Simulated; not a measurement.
# O4NdClBi2, PBE: a self-consistent calculation at fixed positions

Program: an electronic-structure code (development build), plane waves with its own PAW datasets. The cell is a known structure type with other elements put in, then strained and with its atoms displaced. It was generated, and needn't be a real material.

## Input

Lengths are in Å, energies in eV and positions fractional. Keys for the starting density, mixing and convergence are left out.

```yaml
crystal:
  lattice:
    - [3.958348, -0.053148, 0.007292]
    - [-0.053148, 3.868151, -0.017982]
    - [0.016832, -0.041506, 8.502012]
  atoms:
    - { symbol: O, position: [0.5531, 0.019974, 0.835913] }
    - { symbol: O, position: [0.994074, 0.475112, 0.838404] }
    - { symbol: O, position: [0.481054, 0.972551, 0.190038] }
    - { symbol: O, position: [0.02195, 0.513331, 0.150575] }
    - { symbol: Nd, position: [0.025147, 0.921753, 0.996912] }
    - { symbol: Cl, position: [0.961896, 0.943596, 0.508049] }
    - { symbol: Bi, position: [0.471113, 0.560403, 0.723455] }
    - { symbol: Bi, position: [0.542062, 0.420985, 0.265753] }
kpoints:
  mp_grid: { grid: [5, 5, 2], shift: [0.5, 0.0, 0.0] }
magnetization:
  spin_polarized: false
scf:
  occupations: { method: fermi_dirac }
  lower_state_search: "off"
hamiltonian:
  pseudopotentials: { kind: paw }
  xc: pbe
basis:
  ecutwfc: 420
```

## Result

- Free energy: -35474.4456 eV per cell, -4434.3057 eV per atom (its zero depends on the PAW datasets)
- Energy extrapolated to zero smearing: -35474.1630 eV per cell
- Valence electrons: 75
- k-points at the start of the run: 26
- Spin: not polarised

Electrons near each atom are the smooth valence density's integral over a sphere (radii in Å: O 0.95, Nd 1.40, Cl 1.28, Bi 1.40). The spheres may overlap, only waves up to 11 Å⁻¹ are summed, and the values aren't ionic charges.

| Atom | Electrons |
|---|---|
| O 1 | 5.74 |
| O 2 | 5.74 |
| O 3 | 5.85 |
| O 4 | 5.77 |
| Nd 5 | 11.82 |
| Cl 6 | 6.21 |
| Bi 7 | 12.89 |
| Bi 8 | 13.16 |

Long-wave Fourier components of the smooth valence density, as its integral over the cell times exp(-iG·r), in electrons:

| h k l | d, Å | Re | Im |
|---|---|---|---|
| 0 0 1 | 8.502 | 14.0 | 0.26 |
| 0 0 2 | 4.251 | -16.1 | -0.71 |
| 1 0 0 | 3.957 | -5.76 | 1.12 |
| 0 1 0 | 3.867 | -5.70 | 4.56 |
| 1 0 1 | 3.593 | 8.76 | -0.86 |
| 1 0 -1 | 3.583 | 6.09 | -3.07 |
| 0 1 -1 | 3.533 | 9.48 | 2.44 |
| 0 1 1 | 3.507 | -1.27 | 1.40 |
| 1 0 2 | 2.902 | 22.5 | -1.01 |
| 1 0 -2 | 2.891 | 28.5 | -1.05 |
| 0 1 -2 | 2.874 | 16.2 | 2.83 |
| 0 1 2 | 2.847 | 23.0 | 6.76 |
| 0 0 3 | 2.834 | -8.05 | 2.66 |
| 1 -1 0 | 2.804 | 2.28 | -3.29 |

This state isn't known to be the ground state.
